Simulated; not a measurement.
# Rb2PAgCl6, r2SCAN: a self-consistent calculation at fixed positions

Program: an electronic-structure code (development build), plane waves with its own PAW datasets. The cell is a known structure type with other elements put in, at an estimated volume. It was generated, and needn't be a real material.

## Input

Lengths are in Å, energies in eV and positions fractional. Keys for the starting density, mixing and convergence are left out.

```yaml
crystal:
  lattice:
    - [0.0, 5.12125, 5.12125]
    - [5.12125, 0.0, 5.12125]
    - [5.12125, 5.12125, 0.0]
  atoms:
    - { symbol: Rb, position: [0.25, 0.25, 0.25] }
    - { symbol: Rb, position: [0.75, 0.75, 0.75] }
    - { symbol: P, position: [0.0, 0.0, 0.0] }
    - { symbol: Ag, position: [0.5, 0.5, 0.5] }
    - { symbol: Cl, position: [0.76021, 0.23979, 0.23979] }
    - { symbol: Cl, position: [0.23979, 0.76021, 0.23979] }
    - { symbol: Cl, position: [0.23979, 0.76021, 0.76021] }
    - { symbol: Cl, position: [0.76021, 0.23979, 0.76021] }
    - { symbol: Cl, position: [0.23979, 0.23979, 0.76021] }
    - { symbol: Cl, position: [0.76021, 0.76021, 0.23979] }
kpoints:
  mp_grid: { grid: [3, 3, 3], shift: [0.0, 0.0, 0.0] }
magnetization:
  spin_polarized: false
scf:
  occupations: { method: gaussian, width: 0.153 }
  lower_state_search: "off"
hamiltonian:
  pseudopotentials: { kind: paw }
  xc: r2scan
basis:
  ecutwfc: 500
```

## Result

- Free energy: -21433.2521 eV per cell, -2143.3252 eV per atom (its zero depends on the PAW datasets)
- Energy extrapolated to zero smearing: -21433.2521 eV per cell
- Valence electrons: 84
- k-points at the start of the run: 4
- Spin: not polarised

Electrons near each atom are the smooth valence density's integral over a sphere (radii in Å: Rb 1.40, P 1.39, Ag 1.40, Cl 1.28). The spheres may overlap, only waves up to 11 Å⁻¹ are summed, and the values aren't ionic charges.

| Atom | Electrons |
|---|---|
| Rb 1 | 7.43 |
| Rb 2 | 7.43 |
| P 3 | 4.05 |
| Ag 4 | 17.90 |
| Cl 5 | 6.21 |
| Cl 6 | 6.21 |
| Cl 7 | 6.21 |
| Cl 8 | 6.21 |
| Cl 9 | 6.21 |
| Cl 10 | 6.21 |

Long-wave Fourier components of the smooth valence density, as its integral over the cell times exp(-iG·r), in electrons:

| h k l | d, Å | Re | Im |
|---|---|---|---|
| 0 0 1 | 5.913 | -11.0 | 0.00 |
| 0 1 0 | 5.913 | -11.0 | 0.00 |
| 1 0 0 | 5.913 | -11.0 | 0.00 |
| 1 1 1 | 5.913 | -11.0 | 0.00 |
| 0 1 1 | 5.121 | 17.6 | 0.00 |
| 1 0 1 | 5.121 | 17.6 | 0.00 |
| 1 1 0 | 5.121 | 17.6 | 0.00 |
| 1 2 1 | 3.621 | 17.8 | 0.00 |
| 2 1 1 | 3.621 | 17.8 | 0.00 |
| 0 1 -1 | 3.621 | 17.8 | 0.00 |
| 1 0 -1 | 3.621 | 17.8 | 0.00 |
| 1 1 2 | 3.621 | 17.8 | 0.00 |
| 1 -1 0 | 3.621 | 17.8 | 0.00 |
| 0 1 2 | 3.088 | -11.8 | 0.00 |

This state isn't known to be the ground state.
